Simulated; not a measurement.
# Ag5SrAu2Tl4, LDA: a self-consistent calculation at fixed positions

Program: an electronic-structure code (development build), plane waves with its own PAW datasets. The cell is a stack of two films. It was generated, and needn't be a real material.

## Input

Lengths are in Å, energies in eV and positions fractional. Keys for the starting density, mixing and convergence are left out.

```yaml
crystal:
  lattice:
    - [5.602926, -0.080459, -0.076064]
    - [-2.873173, 4.857685, 0.035568]
    - [-0.146183, -0.005313, 10.695436]
  atoms:
    - { symbol: Ag, position: [0.313972, 0.054865, 0.317564] }
    - { symbol: Ag, position: [0.311443, 0.59089, 0.309304] }
    - { symbol: Ag, position: [0.806827, 0.583463, 0.324772] }
    - { symbol: Sr, position: [0.825608, 0.083325, 0.109043] }
    - { symbol: Ag, position: [0.150578, 0.732467, 0.107674] }
    - { symbol: Ag, position: [0.484863, 0.40494, 0.09659] }
    - { symbol: Au, position: [0.380448, 0.312539, 0.783607] }
    - { symbol: Au, position: [0.866934, 0.301989, 0.794242] }
    - { symbol: Tl, position: [0.373684, 0.811383, 0.706783] }
    - { symbol: Tl, position: [0.705552, 0.486367, 0.533526] }
    - { symbol: Tl, position: [0.880291, 0.824896, 0.864256] }
    - { symbol: Tl, position: [0.028061, 0.135949, 0.5485] }
kpoints:
  mp_grid: { grid: [4, 4, 2], shift: [0.0, 0.0, 0.5] }
magnetization:
  spin_polarized: false
scf:
  occupations: { method: fermi_dirac }
  lower_state_search: "off"
hamiltonian:
  pseudopotentials: { kind: paw }
  xc: lda
basis:
  ecutwfc: 420
```

## Result

- Free energy: -111049.4222 eV per cell, -9254.1185 eV per atom (its zero depends on the PAW datasets)
- Energy extrapolated to zero smearing: -111049.3336 eV per cell
- Valence electrons: 195
- k-points at the start of the run: 16
- Spin: not polarised

Electrons near each atom are the smooth valence density's integral over a sphere (radii in Å: Ag 1.40, Sr 1.40, Au 1.40, Tl 1.40). The spheres may overlap, only waves up to 11 Å⁻¹ are summed, and the values aren't ionic charges.

| Atom | Electrons |
|---|---|
| Ag 1 | 18.11 |
| Ag 2 | 18.11 |
| Ag 3 | 18.35 |
| Sr 4 | 8.04 |
| Ag 5 | 18.09 |
| Ag 6 | 17.99 |
| Au 7 | 17.84 |
| Au 8 | 17.85 |
| Tl 9 | 11.30 |
| Tl 10 | 11.46 |
| Tl 11 | 11.36 |
| Tl 12 | 11.26 |

Long-wave Fourier components of the smooth valence density, as its integral over the cell times exp(-iG·r), in electrons:

| h k l | d, Å | Re | Im |
|---|---|---|---|
| 0 0 1 | 10.693 | 3.89 | -15.2 |
| 0 0 2 | 5.346 | -42.7 | 8.02 |
| 1 -1 0 | 4.904 | 8.28 | -28.2 |
| 0 1 0 | 4.816 | -27.4 | -4.76 |
| 1 0 0 | 4.780 | -3.77 | -14.5 |
| 1 -1 -1 | 4.497 | 18.3 | -1.65 |
| 1 -1 1 | 4.419 | -19.9 | 4.41 |
| 1 0 -1 | 4.404 | 18.3 | -9.73 |
| 0 1 -1 | 4.394 | -27.5 | -10.1 |
| 0 1 1 | 4.388 | 27.3 | 13.7 |
| 1 0 1 | 4.326 | -19.6 | 4.99 |
| 1 -1 -2 | 3.656 | 6.00 | -6.34 |
| 1 0 -2 | 3.607 | 19.5 | 13.8 |
| 0 1 -2 | 3.581 | 4.96 | 4.29 |

This state isn't known to be the ground state.
